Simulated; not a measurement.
# ScZn, PBE: a self-consistent calculation at fixed positions

Program: an electronic-structure code (development build), plane waves with its own PAW datasets. The cell is a known structure type with other elements put in, then strained and with its atoms displaced. It was generated, and needn't be a real material.

## Input

Lengths are in Å, energies in eV and positions fractional. Keys for the starting density, mixing and convergence are left out.

```yaml
crystal:
  lattice:
    - [3.014661, -0.010195, 0.02772]
    - [-0.010195, 2.94567, -0.012373]
    - [0.033973, -0.015164, 3.570678]
  atoms:
    - { symbol: Sc, position: [0.945744, 0.943362, 0.014277] }
    - { symbol: Zn, position: [0.451266, 0.47918, 0.5262] }
kpoints:
  mp_grid: { grid: [6, 6, 5], shift: [0.0, 0.0, 0.0] }
magnetization:
  spin_polarized: false
scf:
  occupations: { method: fermi_dirac }
  lower_state_search: "off"
hamiltonian:
  pseudopotentials: { kind: paw }
  xc: pbe
basis:
  ecutwfc: 420
```

## Result

- Free energy: -5455.2186 eV per cell, -2727.6093 eV per atom (its zero depends on the PAW datasets)
- Energy extrapolated to zero smearing: -5455.1908 eV per cell
- Valence electrons: 23
- k-points at the start of the run: 92
- Spin: not polarised

Electrons near each atom are the smooth valence density's integral over a sphere (radii in Å: Sc 1.40, Zn 1.40). The spheres may overlap, only waves up to 11 Å⁻¹ are summed, and the values aren't ionic charges.

| Atom | Electrons |
|---|---|
| Sc 1 | 9.77 |
| Zn 2 | 11.60 |

Long-wave Fourier components of the smooth valence density, as its integral over the cell times exp(-iG·r), in electrons:

| h k l | d, Å | Re | Im |
|---|---|---|---|
| 0 0 1 | 3.570 | -1.89 | 0.87 |
| 1 0 0 | 3.014 | -2.12 | -0.44 |
| 0 1 0 | 2.946 | -2.48 | 1.09 |
| 1 0 1 | 2.325 | 11.8 | 2.21 |
| 1 0 -1 | 2.282 | 10.6 | 5.18 |
| 0 1 -1 | 2.281 | 11.0 | 4.11 |
| 0 1 1 | 2.263 | 11.5 | 1.01 |
| 1 -1 0 | 2.114 | 10.9 | 1.09 |
| 1 1 0 | 2.100 | 9.34 | 5.60 |
| 1 -1 1 | 1.834 | -2.18 | -0.45 |
| 1 1 1 | 1.815 | -2.60 | 0.50 |
| 1 1 -1 | 1.804 | -2.21 | -0.72 |
| 1 -1 -1 | 1.804 | -1.85 | -1.64 |
| 0 0 2 | 1.785 | 8.77 | -2.46 |

This state isn't known to be the ground state.
